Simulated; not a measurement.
# CrAuCl6, PBEsol: a self-consistent calculation at fixed positions

Program: an electronic-structure code (development build), plane waves with its own PAW datasets. The cell is a known structure type with other elements put in, at an estimated volume. It was generated, and needn't be a real material.

## Input

Lengths are in Å, energies in eV and positions fractional. Keys for the starting density, mixing and convergence are left out.

```yaml
crystal:
  lattice:
    - [4.34171468, 2.50669157, 2.82458133]
    - [-4.34171468, 2.50669157, 2.82458133]
    - [0.0, -5.01338314, 2.82458133]
  atoms:
    - { symbol: Cr, position: [0.5, 0.5001, 0.5] }
    - { symbol: Au, position: [0.0, 0.0, 0.0] }
    - { symbol: Cl, position: [0.2787, 0.2787, 0.9493] }
    - { symbol: Cl, position: [0.9493, 0.2787, 0.2787] }
    - { symbol: Cl, position: [0.2787, 0.9493, 0.2787] }
    - { symbol: Cl, position: [0.0507, 0.7213, 0.7213] }
    - { symbol: Cl, position: [0.7213, 0.7213, 0.0507] }
    - { symbol: Cl, position: [0.7213, 0.0507, 0.7213] }
kpoints:
  mp_grid: { grid: [3, 3, 3], shift: [0.0, 0.0, 0.0] }
magnetization:
  spin_polarized: false
scf:
  occupations: { method: fermi_dirac, width: 0.1397 }
  lower_state_search: "off"
hamiltonian:
  pseudopotentials: { kind: paw }
  xc: pbesol
basis:
  ecutwfc: 420
```

## Result

- Free energy: -22715.8229 eV per cell, -2839.4779 eV per atom (its zero depends on the PAW datasets)
- Energy extrapolated to zero smearing: -22715.3784 eV per cell
- Valence electrons: 75
- k-points at the start of the run: 10
- Spin: not polarised

Electrons near each atom are the smooth valence density's integral over a sphere (radii in Å: Cr 1.40, Au 1.40, Cl 1.28). The spheres may overlap, only waves up to 11 Å⁻¹ are summed, and the values aren't ionic charges.

| Atom | Electrons |
|---|---|
| Cr 1 | 12.37 |
| Au 2 | 18.85 |
| Cl 3 | 6.31 |
| Cl 4 | 6.31 |
| Cl 5 | 6.31 |
| Cl 6 | 6.31 |
| Cl 7 | 6.31 |
| Cl 8 | 6.31 |

Long-wave Fourier components of the smooth valence density, as its integral over the cell times exp(-iG·r), in electrons:

| h k l | d, Å | Re | Im |
|---|---|---|---|
| 0 0 1 | 5.625 | 10.9 | 0.00 |
| 1 0 0 | 5.625 | 10.9 | 0.00 |
| 0 1 0 | 5.625 | 10.9 | 0.01 |
| 1 0 -1 | 4.342 | 26.0 | 0.00 |
| 0 1 -1 | 4.342 | 26.0 | -0.01 |
| 1 -1 0 | 4.342 | 26.0 | 0.01 |
| 1 1 0 | 3.691 | 17.8 | -0.01 |
| 0 1 1 | 3.691 | 17.8 | -0.01 |
| 1 0 1 | 3.691 | 17.8 | 0.00 |
| 1 1 -1 | 3.437 | 11.7 | 0.01 |
| 1 -1 -1 | 3.437 | 11.7 | -0.01 |
| 1 -1 1 | 3.437 | 11.7 | -0.01 |
| 1 1 1 | 2.825 | -17.2 | 0.01 |
| 0 0 2 | 2.812 | 12.9 | 0.00 |

This state isn't known to be the ground state.
